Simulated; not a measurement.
# Sr2PdO3, PBE with spin-orbit coupling: a self-consistent calculation at fixed positions

Program: an electronic-structure code (development build), plane waves with its own PAW datasets. The cell matches entry 1008073 of the Crystallography Open Database, at 0.985 times its volume per atom.

## Input

Lengths are in Å, energies in eV and positions fractional. Keys for the starting density, mixing and convergence are left out.

```yaml
crystal:
  lattice:
    - [0.0, 3.526536, 0.0]
    - [3.950437, 0.0, 0.0]
    - [1.975219, 1.763268, -6.388364]
  atoms:
    - { symbol: Sr, position: [0.355, 0.355, 0.29] }
    - { symbol: Sr, position: [0.645, 0.645, 0.71] }
    - { symbol: Pd, position: [0.0, 0.0, 0.0], spin: 1, spin_axis: [0.28563, 0.25498, -0.9238] }
    - { symbol: O, position: [0.0, 0.5, 0.0] }
    - { symbol: O, position: [0.16, 0.16, 0.68] }
    - { symbol: O, position: [0.84, 0.84, 0.32] }
kpoints:
  mp_grid: { grid: [5, 5, 3], shift: [0.0, 0.5, 0.5] }
magnetization:
  noncollinear: true
  spin_orbit: true
scf:
  occupations: { method: cold, width: 0.0195 }
hamiltonian:
  pseudopotentials: { kind: paw_fr }
  xc: pbe
basis:
  ecutwfc: 420
```

## Result

- Free energy: -15771.7102 eV per cell, -2628.6184 eV per atom (its zero depends on the PAW datasets)
- Energy extrapolated to zero smearing: -15771.7102 eV per cell
- Valence electrons: 56
- k-points at the start of the run: 38
- Spin: spinor wavefunctions, with every site's spin moment under 0.01 μB

Electrons near each atom are the smooth valence density's integral over a sphere (radii in Å: Sr 1.40, Pd 1.40, O 0.95). The spheres may overlap, only waves up to 11 Å⁻¹ are summed, and the values aren't ionic charges.

| Atom | Electrons |
|---|---|
| Sr 1 | 8.14 |
| Sr 2 | 8.14 |
| Pd 3 | 17.73 |
| O 4 | 5.75 |
| O 5 | 5.63 |
| O 6 | 5.63 |

Long-wave Fourier components of the smooth valence density, as its integral over the cell times exp(-iG·r), in electrons:

| h k l | d, Å | Re | Im |
|---|---|---|---|
| 0 0 1 | 6.388 | 12.9 | 0.00 |
| 0 1 1 | 3.774 | 6.60 | 0.00 |
| 0 1 0 | 3.774 | 6.60 | 0.00 |
| 1 0 0 | 3.399 | 16.0 | 0.00 |
| 1 0 1 | 3.399 | 16.0 | 0.00 |
| 0 0 2 | 3.194 | 1.95 | 0.00 |
| 0 1 2 | 2.896 | 6.28 | 0.00 |
| 0 1 -1 | 2.896 | 6.28 | 0.00 |
| 1 0 2 | 2.716 | 13.9 | 0.00 |
| 1 0 -1 | 2.716 | 13.9 | 0.00 |
| 1 1 1 | 2.631 | 22.2 | 0.00 |
| 1 -1 0 | 2.631 | 22.2 | 0.00 |
| 1 1 2 | 2.433 | 0.64 | 0.00 |
| 1 -1 -1 | 2.433 | 0.64 | 0.00 |

This state isn't known to be the ground state.
